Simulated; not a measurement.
# Ta6Cd2, PBEsol: a self-consistent calculation at fixed positions

Program: an electronic-structure code (development build), plane waves with its own PAW datasets. The cell is a known structure type with other elements put in, at an estimated volume. It was generated, and needn't be a real material.

## Input

Lengths are in Å, energies in eV and positions fractional. Keys for the starting density, mixing and convergence are left out.

```yaml
crystal:
  lattice:
    - [0.0, 0.0, 6.465437]
    - [5.20597, -3.686434, 3.232719]
    - [5.20597, 3.686434, -3.232719]
  atoms:
    - { symbol: Ta, position: [0.5, 0.0, 0.5] }
    - { symbol: Ta, position: [0.0, 0.0, 0.5] }
    - { symbol: Ta, position: [0.5, 0.5, 0.0] }
    - { symbol: Ta, position: [0.0, 0.5, 0.0] }
    - { symbol: Cd, position: [0.5, 0.0, 0.0] }
    - { symbol: Ta, position: [0.5, 0.5, 0.5] }
    - { symbol: Ta, position: [0.0, 0.5, 0.5] }
    - { symbol: Cd, position: [0.0, 0.0, 0.0] }
kpoints:
  mp_grid: { grid: [4, 3, 3], shift: [0.5, 0.5, 0.5] }
magnetization:
  spin_polarized: false
scf:
  occupations: { method: fermi_dirac }
  lower_state_search: "off"
hamiltonian:
  pseudopotentials: { kind: paw }
  xc: pbesol
basis:
  ecutwfc: 420
```

## Result

- Free energy: -75189.4881 eV per cell, -9398.6860 eV per atom (its zero depends on the PAW datasets)
- Energy extrapolated to zero smearing: -75189.2393 eV per cell
- Valence electrons: 118
- k-points at the start of the run: 12
- Spin: not polarised

Electrons near each atom are the smooth valence density's integral over a sphere (radii in Å: Ta 1.40, Cd 1.40). The spheres may overlap, only waves up to 11 Å⁻¹ are summed, and the values aren't ionic charges.

| Atom | Electrons |
|---|---|
| Ta 1 | 10.59 |
| Ta 2 | 10.59 |
| Ta 3 | 10.59 |
| Ta 4 | 10.59 |
| Cd 5 | 18.54 |
| Ta 6 | 10.59 |
| Ta 7 | 10.59 |
| Cd 8 | 18.54 |

Long-wave Fourier components of the smooth valence density, as its integral over the cell times exp(-iG·r), in electrons:

| h k l | d, Å | Re | Im |
|---|---|---|---|
| 0 0 1 | 6.017 | 14.3 | 0.00 |
| 0 1 0 | 6.017 | 14.3 | 0.00 |
| 0 1 1 | 5.206 | 14.5 | 0.00 |
| 0 1 -1 | 3.686 | 14.6 | 0.00 |
| 2 1 -1 | 3.233 | 14.5 | 0.00 |
| 0 1 2 | 3.140 | 14.4 | 0.00 |
| 0 2 1 | 3.140 | 14.4 | 0.00 |
| 0 0 2 | 3.009 | 65.4 | 0.00 |
| 0 2 0 | 3.009 | 65.4 | 0.00 |
| 2 0 -1 | 2.848 | 14.1 | 0.00 |
| 2 1 0 | 2.848 | 14.1 | 0.00 |
| 2 1 -2 | 2.848 | 14.1 | 0.00 |
| 2 2 -1 | 2.848 | 14.1 | 0.00 |
| 2 0 -2 | 2.746 | 59.1 | 0.00 |

This state isn't known to be the ground state.
